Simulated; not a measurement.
# HgN2Cl2Sc3SnB, r2SCAN: a self-consistent calculation at fixed positions

Program: an electronic-structure code (development build), plane waves with its own PAW datasets. The cell is a stack of two films. It was generated, and needn't be a real material.

## Input

Lengths are in Å, energies in eV and positions fractional. Keys for the starting density, mixing and convergence are left out.

```yaml
crystal:
  lattice:
    - [4.480713, 0.134535, 0.16462]
    - [-0.160748, -5.20436, -0.052107]
    - [0.406886, 0.107789, 10.508016]
  atoms:
    - { symbol: Hg, position: [0.471119, 0.017547, 0.273361] }
    - { symbol: "N", position: [0.549889, 0.679001, 0.426371] }
    - { symbol: "N", position: [0.55238, 0.16821, 0.140251] }
    - { symbol: Cl, position: [0.019035, 0.229947, 0.434545] }
    - { symbol: Cl, position: [0.089688, 0.728117, 0.12309] }
    - { symbol: Sc, position: [0.838387, 0.253979, 0.667281] }
    - { symbol: Sc, position: [0.330922, 0.75096, 0.677404] }
    - { symbol: Sc, position: [0.793675, 0.715958, 0.876279] }
    - { symbol: Sn, position: [0.22759, 0.268129, 0.85814] }
    - { symbol: B, position: [0.806181, 0.802914, 0.668066] }
kpoints:
  mp_grid: { grid: [4, 4, 2], shift: [0.5, 0.0, 0.0] }
magnetization:
  spin_polarized: false
scf:
  occupations: { method: fermi_dirac }
  lower_state_search: "off"
hamiltonian:
  pseudopotentials: { kind: paw }
  xc: r2scan
basis:
  ecutwfc: 500
```

## Result

- Free energy: -29371.9579 eV per cell, -2937.1958 eV per atom (its zero depends on the PAW datasets)
- Energy extrapolated to zero smearing: -29371.7781 eV per cell
- Valence electrons: 94
- k-points at the start of the run: 16
- Spin: not polarised

Electrons near each atom are the smooth valence density's integral over a sphere (radii in Å: Hg 1.40, N 1.02, Cl 1.28, Sc 1.40, Sn 1.40, B 1.15). The spheres may overlap, only waves up to 11 Å⁻¹ are summed, and the values aren't ionic charges.

| Atom | Electrons |
|---|---|
| Hg 1 | 19.26 |
| N 2 | 4.21 |
| N 3 | 5.02 |
| Cl 4 | 6.17 |
| Cl 5 | 6.12 |
| Sc 6 | 9.49 |
| Sc 7 | 9.61 |
| Sc 8 | 9.37 |
| Sn 9 | 12.25 |
| B 10 | 2.75 |

Long-wave Fourier components of the smooth valence density, as its integral over the cell times exp(-iG·r), in electrons:

| h k l | d, Å | Re | Im |
|---|---|---|---|
| 0 0 1 | 10.485 | -0.80 | 6.04 |
| 0 0 2 | 5.242 | -23.8 | 5.85 |
| 0 1 0 | 5.197 | 14.2 | -2.22 |
| 0 1 -1 | 4.688 | -2.04 | 19.2 |
| 0 1 1 | 4.625 | -3.55 | -16.6 |
| 1 0 0 | 4.465 | -9.03 | -4.31 |
| 1 0 1 | 4.223 | 1.45 | 14.5 |
| 1 0 -1 | 4.002 | 5.24 | -21.3 |
| 0 1 -2 | 3.722 | -20.0 | 2.71 |
| 0 1 2 | 3.660 | -9.10 | 0.41 |
| 1 0 2 | 3.531 | 17.3 | 2.53 |
| 0 0 3 | 3.495 | 0.12 | 6.91 |
| 1 -1 0 | 3.491 | -10.6 | 3.01 |
| 1 -1 1 | 3.384 | -1.19 | 3.95 |

This state isn't known to be the ground state.
